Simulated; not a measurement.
# Cs2SbAgCl6, LDA: a self-consistent calculation at fixed positions

Program: an electronic-structure code (development build), plane waves with its own PAW datasets. The cell is a slab in vacuum. It was generated, and needn't be a real material.

## Input

Lengths are in Å, energies in eV and positions fractional. Keys for the starting density, mixing and convergence are left out.

```yaml
crystal:
  lattice:
    - [7.44968, 0.0, 0.0]
    - [-3.710103, 6.446736, 0.0]
    - [0.0, 0.0, 22.61909517]
  atoms:
    - { symbol: Cs, position: [0.50323, 0.577903, 0.53978702] }
    - { symbol: Cs, position: [0.802229, 0.210633, 0.39229816] }
    - { symbol: Sb, position: [0.118622, 0.867847, 0.46852688] }
    - { symbol: Ag, position: [0.756671, 0.195251, 0.60770184] }
    - { symbol: Cl, position: [0.934756, 0.022512, 0.54283748] }
    - { symbol: Cl, position: [0.455751, 0.065854, 0.5331131] }
    - { symbol: Cl, position: [0.256116, 0.681663, 0.39608805] }
    - { symbol: Cl, position: [0.811963, 0.712147, 0.4022376] }
    - { symbol: Cl, position: [0.321477, 0.245914, 0.40413901] }
    - { symbol: Cl, position: [0.900183, 0.519618, 0.53518018] }
kpoints:
  mp_grid: { grid: [3, 3, 1], shift: [0.5, 0.0, 0.0] }
magnetization:
  spin_polarized: false
scf:
  occupations: { method: fermi_dirac }
hamiltonian:
  pseudopotentials: { kind: paw }
  xc: lda
basis:
  ecutwfc: 420
efield:
  axis: 3
  dipole_correction: true
```

## Result

- Free energy: -31078.1353 eV per cell, -3107.8135 eV per atom (its zero depends on the PAW datasets)
- Energy extrapolated to zero smearing: -31078.1342 eV per cell
- Valence electrons: 94
- k-points at the start of the run: 5
- Spin: not polarised

Electrons near each atom are the smooth valence density's integral over a sphere (radii in Å: Cs 1.40, Sb 1.40, Ag 1.40, Cl 1.28). The spheres may overlap, only waves up to 11 Å⁻¹ are summed, and the values aren't ionic charges.

| Atom | Electrons |
|---|---|
| Cs 1 | 6.67 |
| Cs 2 | 6.66 |
| Sb 3 | 12.82 |
| Ag 4 | 17.84 |
| Cl 5 | 6.15 |
| Cl 6 | 6.18 |
| Cl 7 | 6.12 |
| Cl 8 | 6.16 |
| Cl 9 | 6.09 |
| Cl 10 | 6.16 |

Long-wave Fourier components of the smooth valence density, as its integral over the cell times exp(-iG·r), in electrons:

| h k l | d, Å | Re | Im |
|---|---|---|---|
| 0 0 1 | 22.619 | -81.7 | -1.88 |
| 0 0 2 | 11.309 | 50.5 | 1.75 |
| 0 0 3 | 7.540 | -14.4 | 0.82 |
| 1 0 0 | 6.457 | 9.70 | 13.2 |
| 0 1 0 | 6.447 | 11.9 | -7.16 |
| 1 -1 0 | 6.444 | -14.5 | -8.25 |
| 1 0 1 | 6.209 | -22.0 | -11.8 |
| 1 0 -1 | 6.209 | 4.21 | -6.56 |
| 0 1 1 | 6.200 | 0.14 | 6.77 |
| 0 1 -1 | 6.200 | -21.7 | 0.41 |
| 1 -1 1 | 6.197 | 4.57 | 1.44 |
| 1 -1 -1 | 6.197 | 16.7 | 17.6 |
| 0 0 4 | 5.655 | -12.3 | -4.47 |
| 1 0 2 | 5.607 | 28.1 | 4.09 |

This state isn't known to be the ground state.
